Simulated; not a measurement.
# Eu2Re2O12Ba4, r2SCAN: a self-consistent calculation at fixed positions

Program: an electronic-structure code (development build), plane waves with its own PAW datasets. The cell is strained, with displaced atoms. It was generated, and needn't be a real material.

## Input

Lengths are in Å, energies in eV and positions fractional. Keys for the starting density, mixing and convergence are left out.

```yaml
crystal:
  lattice:
    - [-4.26823, 8.311467, 4.251916]
    - [4.209835, 0.038729, 4.116062]
    - [4.193673, 4.091009, 0.054891]
  atoms:
    - { symbol: Eu, position: [0.249252, 0.755614, 0.496676], spin: 7.0 }
    - { symbol: Eu, position: [0.754181, 0.258898, 0.493338], spin: 7.0 }
    - { symbol: Re, position: [0.000629, 0.999823, 0.997582], spin: 2.0 }
    - { symbol: Re, position: [0.50153, 0.504073, 0.99943], spin: 2.0 }
    - { symbol: O, position: [0.37595, 0.628507, 0.244487] }
    - { symbol: O, position: [0.872827, 0.122487, 0.256602] }
    - { symbol: O, position: [0.127444, 0.87303, 0.252043] }
    - { symbol: O, position: [0.626711, 0.376209, 0.249778] }
    - { symbol: O, position: [0.124729, 0.872981, 0.749997] }
    - { symbol: O, position: [0.625454, 0.378874, 0.741446] }
    - { symbol: O, position: [0.37392, 0.618684, 0.759472] }
    - { symbol: O, position: [0.869915, 0.12582, 0.756242] }
    - { symbol: O, position: [0.125329, 0.367933, 0.754884] }
    - { symbol: O, position: [0.627229, 0.874131, 0.747629] }
    - { symbol: O, position: [0.376077, 0.124988, 0.253285] }
    - { symbol: O, position: [0.87559, 0.624441, 0.252615] }
    - { symbol: Ba, position: [0.122917, 0.379687, 0.248582] }
    - { symbol: Ba, position: [0.622607, 0.87338, 0.252044] }
    - { symbol: Ba, position: [0.37384, 0.130171, 0.745884] }
    - { symbol: Ba, position: [0.873009, 0.624484, 0.754509] }
kpoints:
  mp_grid: { grid: [2, 4, 4], shift: [0.5, 0.5, 0.5] }
magnetization:
  spin_polarized: true
scf:
  occupations: { method: fermi_dirac }
hamiltonian:
  pseudopotentials: { kind: paw }
  xc: r2scan
basis:
  ecutwfc: 500
```

## Result

- Free energy: -70020.7842 eV per cell, -3501.0392 eV per atom (its zero depends on the PAW datasets)
- Energy extrapolated to zero smearing: -70020.6513 eV per cell
- Valence electrons: 176
- k-points at the start of the run: 16
- Spin: collinear
- Total spin moment of the cell: about 15.9 μB

Electrons near each atom are the smooth valence density's integral over a sphere (radii in Å: Eu 1.40, Re 1.40, O 0.95, Ba 1.40). The spheres may overlap, only waves up to 11 Å⁻¹ are summed, and the values aren't ionic charges. The spin moments are the program's own, from other spheres that don't overlap.

| Atom | Electrons | Spin moment, μB |
|---|---|---|
| Eu 1 | 15.59 | 5.59 |
| Eu 2 | 15.68 | 5.54 |
| Re 3 | 13.64 | 1.18 |
| Re 4 | 13.67 | 1.10 |
| O 5 | 5.73 | 0.02 |
| O 6 | 5.73 | 0.02 |
| O 7 | 5.77 | 0.01 |
| O 8 | 5.76 | 0.01 |
| O 9 | 5.74 | 0.02 |
| O 10 | 5.73 | 0.02 |
| O 11 | 5.75 | 0.02 |
| O 12 | 5.76 | 0.02 |
| O 13 | 5.75 | 0.03 |
| O 14 | 5.74 | 0.01 |
| O 15 | 5.76 | 0.01 |
| O 16 | 5.78 | 0.00 |
| Ba 17 | 7.37 | 0.01 |
| Ba 18 | 7.37 | 0.01 |
| Ba 19 | 7.37 | 0.01 |
| Ba 20 | 7.37 | 0.01 |

Long-wave Fourier components of the smooth valence density, as the integral over the cell of the density times exp(-iG·r), in electrons:

| h k l | d, Å | Re | Im |
|---|---|---|---|
| 1 0 0 | 9.725 | 0.29 | 0.35 |
| 0 1 1 | 5.057 | -0.01 | 0.73 |
| 0 1 0 | 4.940 | -0.69 | 0.36 |
| 1 0 1 | 4.919 | 0.06 | -0.29 |
| 2 0 0 | 4.862 | -4.31 | 0.25 |
| 1 1 1 | 4.818 | -3.61 | 0.43 |
| 1 -1 0 | 4.756 | -3.46 | -0.79 |
| 0 0 1 | 4.731 | -3.52 | -0.63 |
| 1 -1 -1 | 4.216 | 44.7 | -0.15 |
| 1 1 0 | 4.121 | 44.5 | -1.68 |
| 2 0 1 | 4.112 | 44.6 | -0.13 |
| 2 1 1 | 3.829 | -0.71 | 0.18 |
| 2 -1 0 | 3.818 | -1.18 | -0.32 |
| 1 0 -1 | 3.802 | -0.24 | -0.62 |

This state isn't known to be the ground state.
